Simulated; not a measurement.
# Rb2Cl6Pb, PBE: a self-consistent calculation at fixed positions

Program: an electronic-structure code (development build), plane waves with its own PAW datasets. The cell is a slab in vacuum. It was generated, and needn't be a real material.

## Input

Lengths are in Å, energies in eV and positions fractional. Keys for the starting density, mixing and convergence are left out.

```yaml
crystal:
  lattice:
    - [6.951088, 0.0, 0.0]
    - [-3.766205, -6.248028, 0.0]
    - [0.0, 0.0, 13.660481]
  atoms:
    - { symbol: Rb, position: [0.394614, 0.639606, 0.155105] }
    - { symbol: Rb, position: [0.063699, 0.991162, 0.363821] }
    - { symbol: Cl, position: [0.367857, 0.142702, 0.154434] }
    - { symbol: Cl, position: [0.896304, 0.138234, 0.149921] }
    - { symbol: Cl, position: [0.080487, 0.490057, 0.371161] }
    - { symbol: Cl, position: [0.567071, 0.497851, 0.367229] }
    - { symbol: Cl, position: [0.563278, 0.971849, 0.370996] }
    - { symbol: Cl, position: [0.895293, 0.657061, 0.146744] }
    - { symbol: Pb, position: [0.042124, 0.97096, 0.051876] }
kpoints:
  mp_grid: { grid: [3, 3, 1], shift: [0.5, 0.0, 0.0] }
magnetization:
  spin_polarized: false
scf:
  occupations: { method: fermi_dirac }
  lower_state_search: "off"
hamiltonian:
  pseudopotentials: { kind: paw }
  xc: pbe
basis:
  ecutwfc: 420
```

## Result

- Free energy: -24926.0474 eV per cell, -2769.5608 eV per atom (its zero depends on the PAW datasets)
- Energy extrapolated to zero smearing: -24925.8953 eV per cell
- Valence electrons: 74
- k-points at the start of the run: 5
- Spin: not polarised

Electrons near each atom are the smooth valence density's integral over a sphere (radii in Å: Rb 1.40, Cl 1.28, Pb 1.40). The spheres may overlap, only waves up to 11 Å⁻¹ are summed, and the values aren't ionic charges.

| Atom | Electrons |
|---|---|
| Rb 1 | 7.44 |
| Rb 2 | 7.43 |
| Cl 3 | 6.25 |
| Cl 4 | 6.27 |
| Cl 5 | 5.96 |
| Cl 6 | 5.98 |
| Cl 7 | 5.98 |
| Cl 8 | 6.27 |
| Pb 9 | 12.22 |

Long-wave Fourier components of the smooth valence density, as its integral over the cell times exp(-iG·r), in electrons:

| h k l | d, Å | Re | Im |
|---|---|---|---|
| 0 0 1 | 13.661 | 9.75 | -49.3 |
| 0 0 2 | 6.830 | -1.30 | -6.00 |
| 0 1 0 | 6.248 | 12.3 | 4.22 |
| 1 -1 0 | 6.193 | 14.1 | -3.09 |
| 1 0 0 | 5.953 | 11.7 | -5.23 |
| 0 1 1 | 5.682 | 12.2 | -2.35 |
| 0 1 -1 | 5.682 | 7.76 | 6.15 |
| 1 -1 1 | 5.640 | 9.80 | -11.2 |
| 1 -1 -1 | 5.640 | 10.0 | 1.26 |
| 1 0 1 | 5.457 | 7.32 | -6.48 |
| 1 0 -1 | 5.457 | 13.1 | 0.99 |
| 0 1 2 | 4.610 | 8.82 | -4.03 |
| 0 1 -2 | 4.610 | 6.47 | 6.27 |
| 1 -1 2 | 4.588 | 3.24 | -9.60 |

This state isn't known to be the ground state.
